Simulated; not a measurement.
# HSnGaLu, revPBE: a self-consistent calculation at fixed positions

Program: an electronic-structure code (development build), plane waves with its own PAW datasets. The cell is a known structure type with other elements put in, at an estimated volume. It was generated, and needn't be a real material.

## Input

Lengths are in Å, energies in eV and positions fractional. Keys for the starting density, mixing and convergence are left out.

```yaml
crystal:
  lattice:
    - [2.200843, 3.811967, 0.0]
    - [-2.200843, 3.811967, 0.0]
    - [0.0, 0.0, 4.986576]
  atoms:
    - { symbol: H, position: [0.6667, 0.6666, 0.964] }
    - { symbol: Sn, position: [0.3333, 0.3334, 0.4465] }
    - { symbol: Ga, position: [0.6667, 0.6666, 0.6164] }
    - { symbol: Lu, position: [0.0, 0.0, 0.0] }
kpoints:
  mp_grid: { grid: [5, 5, 4], shift: [0.0, 0.0, 0.0] }
magnetization:
  spin_polarized: false
scf:
  occupations: { method: cold, width: 0.2718 }
  lower_state_search: "off"
hamiltonian:
  pseudopotentials: { kind: paw }
  xc: revpbe
basis:
  ecutwfc: 420
```

## Result

- Free energy: -24574.6863 eV per cell, -6143.6716 eV per atom (its zero depends on the PAW datasets)
- Energy extrapolated to zero smearing: -24574.6759 eV per cell
- Valence electrons: 53
- k-points at the start of the run: 33
- Spin: not polarised

Electrons near each atom are the smooth valence density's integral over a sphere (radii in Å: H 0.66, Sn 1.40, Ga 1.40, Lu 1.40). The spheres may overlap, only waves up to 11 Å⁻¹ are summed, and the values aren't ionic charges.

| Atom | Electrons |
|---|---|
| H 1 | 0.64 |
| Sn 2 | 12.33 |
| Ga 3 | 12.20 |
| Lu 4 | 22.66 |

Long-wave Fourier components of the smooth valence density, as its integral over the cell times exp(-iG·r), in electrons:

| h k l | d, Å | Re | Im |
|---|---|---|---|
| 0 0 1 | 4.987 | 3.08 | 3.94 |
| 0 1 0 | 3.812 | 8.86 | 1.04 |
| 1 0 0 | 3.812 | 8.87 | 1.04 |
| 1 1 0 | 3.812 | 8.87 | -1.04 |
| 0 1 1 | 3.028 | 16.3 | -0.34 |
| 0 1 -1 | 3.028 | 31.8 | 3.16 |
| 1 0 1 | 3.028 | 16.3 | -0.34 |
| 1 0 -1 | 3.028 | 31.8 | 3.15 |
| 1 1 1 | 3.028 | 31.8 | -3.15 |
| 1 1 -1 | 3.028 | 16.3 | 0.34 |
| 0 0 2 | 2.493 | 21.9 | -3.63 |
| 1 2 0 | 2.201 | 27.6 | 0.00 |
| 1 -1 0 | 2.201 | 27.6 | 0.00 |
| 2 1 0 | 2.201 | 27.6 | 0.00 |

This state isn't known to be the ground state.
